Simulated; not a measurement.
# Pb2Tl4Zr2Se8, PBE: a self-consistent calculation at fixed positions

Program: an electronic-structure code (development build), plane waves with its own PAW datasets. The cell is strained, with displaced atoms. It was generated, and needn't be a real material.

## Input

Lengths are in Å, energies in eV and positions fractional. Keys for the starting density, mixing and convergence are left out.

```yaml
crystal:
  lattice:
    - [-0.136746, 8.264462, 0.049393]
    - [7.755698, -4.260606, -0.095031]
    - [2.268143, -0.075572, -6.449763]
  atoms:
    - { symbol: Pb, position: [0.600189, 0.987685, 0.77574] }
    - { symbol: Pb, position: [0.37703, 0.999825, 0.255951] }
    - { symbol: Tl, position: [0.634457, 0.502749, 0.78683] }
    - { symbol: Tl, position: [0.141787, 0.561237, 0.699492] }
    - { symbol: Tl, position: [0.387452, 0.51815, 0.200661] }
    - { symbol: Tl, position: [0.872886, 0.522923, 0.263821] }
    - { symbol: Zr, position: [0.130989, 0.006601, 0.755181] }
    - { symbol: Zr, position: [0.872398, 0.003578, 0.264848] }
    - { symbol: Se, position: [0.22056, 0.205906, 0.998859] }
    - { symbol: Se, position: [0.029115, 0.809229, 0.471165] }
    - { symbol: Se, position: [0.807625, 0.813161, 0.965766] }
    - { symbol: Se, position: [0.002235, 0.205043, 0.490594] }
    - { symbol: Se, position: [0.452103, 0.218233, 0.515981] }
    - { symbol: Se, position: [0.240717, 0.778908, 0.970193] }
    - { symbol: Se, position: [0.558737, 0.781234, 0.438864] }
    - { symbol: Se, position: [0.740767, 0.206507, 0.040662] }
kpoints:
  mp_grid: { grid: [3, 3, 3], shift: [0.5, 0.0, 0.5] }
magnetization:
  spin_polarized: false
scf:
  occupations: { method: fermi_dirac }
  lower_state_search: "off"
hamiltonian:
  pseudopotentials: { kind: paw }
  xc: pbe
basis:
  ecutwfc: 420
```

## Result

- Free energy: -121720.1246 eV per cell, -7607.5078 eV per atom (its zero depends on the PAW datasets)
- Energy extrapolated to zero smearing: -121720.1216 eV per cell
- Valence electrons: 232
- k-points at the start of the run: 14
- Spin: not polarised

Electrons near each atom are the smooth valence density's integral over a sphere (radii in Å: Pb 1.40, Tl 1.40, Zr 1.40, Se 1.40). The spheres may overlap, only waves up to 11 Å⁻¹ are summed, and the values aren't ionic charges.

| Atom | Electrons |
|---|---|
| Pb 1 | 11.98 |
| Pb 2 | 12.03 |
| Tl 3 | 11.22 |
| Tl 4 | 11.23 |
| Tl 5 | 11.23 |
| Tl 6 | 11.22 |
| Zr 7 | 10.12 |
| Zr 8 | 10.16 |
| Se 9 | 15.12 |
| Se 10 | 15.21 |
| Se 11 | 15.19 |
| Se 12 | 15.13 |
| Se 13 | 15.10 |
| Se 14 | 15.16 |
| Se 15 | 15.19 |
| Se 16 | 15.10 |

Long-wave Fourier components of the smooth valence density, as its integral over the cell times exp(-iG·r), in electrons:

| h k l | d, Å | Re | Im |
|---|---|---|---|
| 1 -1 0 | 7.258 | 6.99 | -5.74 |
| 0 1 0 | 7.227 | 32.4 | 6.90 |
| 1 0 0 | 7.089 | 3.83 | -3.68 |
| 0 0 1 | 6.428 | 2.65 | -5.64 |
| 0 1 1 | 5.902 | -2.33 | -0.20 |
| 1 -1 -1 | 5.313 | -9.72 | 0.28 |
| 1 0 1 | 5.184 | 2.74 | 3.48 |
| 1 -1 1 | 4.431 | 1.98 | 0.48 |
| 1 0 -1 | 4.429 | -7.45 | 2.30 |
| 1 -2 0 | 4.212 | 1.59 | 6.81 |
| 0 1 -1 | 4.153 | 2.39 | 0.92 |
| 1 -2 -1 | 4.146 | -1.96 | -3.64 |
| 2 -1 0 | 4.130 | -5.90 | -0.63 |
| 1 1 0 | 4.113 | 0.29 | 3.87 |

This state isn't known to be the ground state.
